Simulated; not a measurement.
# Se4Nd2Rb2, a composed functional: a self-consistent calculation at fixed positions

Program: an electronic-structure code (development build), plane waves with its own PAW datasets. The cell is strained, with displaced atoms. It was generated, and needn't be a real material.

## Input

Lengths are in Å, energies in eV and positions fractional. Keys for the starting density, mixing and convergence are left out.

```yaml
crystal:
  lattice:
    - [6.475177, 3.735051, -0.234876]
    - [-2.296983, 3.975098, 0.072506]
    - [1.877895, 1.235871, 7.864919]
  atoms:
    - { symbol: Se, position: [0.261548, 0.480848, 0.707907] }
    - { symbol: Se, position: [0.771417, 0.98406, 0.697341] }
    - { symbol: Se, position: [0.239001, 0.997335, 0.286346] }
    - { symbol: Se, position: [0.734438, 0.501199, 0.302483] }
    - { symbol: Nd, position: [0.007437, 0.50408, 0.495436] }
    - { symbol: Nd, position: [0.505418, 0.011097, 0.502861] }
    - { symbol: Rb, position: [0.997872, 0.001118, 0.003065] }
    - { symbol: Rb, position: [0.498381, 0.499278, 0.998341] }
kpoints:
  mp_grid: { grid: [3, 4, 3], shift: [0.0, 0.5, 0.5] }
magnetization:
  spin_polarized: false
scf:
  occupations: { method: fermi_dirac, width: 0.0882 }
  lower_state_search: "off"
hamiltonian:
  pseudopotentials: { kind: paw }
  xc: { exchange: rpbe, correlation: pbe }
basis:
  ecutwfc: 420
```

## Result

- Free energy: -43140.8571 eV per cell, -5392.6071 eV per atom (its zero depends on the PAW datasets)
- Energy extrapolated to zero smearing: -43140.2950 eV per cell
- Valence electrons: 110
- k-points at the start of the run: 18
- Spin: not polarised

Electrons near each atom are the smooth valence density's integral over a sphere (radii in Å: Se 1.40, Nd 1.40, Rb 1.40). The spheres may overlap, only waves up to 11 Å⁻¹ are summed, and the values aren't ionic charges.

| Atom | Electrons |
|---|---|
| Se 1 | 15.07 |
| Se 2 | 15.07 |
| Se 3 | 15.06 |
| Se 4 | 15.07 |
| Nd 5 | 11.44 |
| Nd 6 | 11.44 |
| Rb 7 | 7.48 |
| Rb 8 | 7.47 |

Long-wave Fourier components of the smooth valence density, as its integral over the cell times exp(-iG·r), in electrons:

| h k l | d, Å | Re | Im |
|---|---|---|---|
| 0 0 1 | 7.928 | -26.1 | -0.34 |
| 1 0 0 | 7.253 | 0.49 | -0.27 |
| 1 0 1 | 6.151 | -0.21 | -1.68 |
| 1 0 -1 | 4.799 | -0.03 | -2.51 |
| 0 1 0 | 4.589 | 0.01 | -0.44 |
| 0 1 1 | 4.029 | 1.05 | -0.12 |
| 0 0 2 | 3.964 | -14.3 | -0.75 |
| 0 1 -1 | 3.917 | -0.14 | 0.57 |
| 1 0 2 | 3.903 | -1.16 | 1.83 |
| 1 -1 0 | 3.894 | 1.39 | -0.48 |
| 1 1 0 | 3.862 | -3.85 | 1.69 |
| 1 1 1 | 3.709 | -21.2 | -4.04 |
| 2 0 1 | 3.652 | -0.56 | 1.37 |
| 1 -1 1 | 3.648 | -22.1 | 3.13 |

This state isn't known to be the ground state.
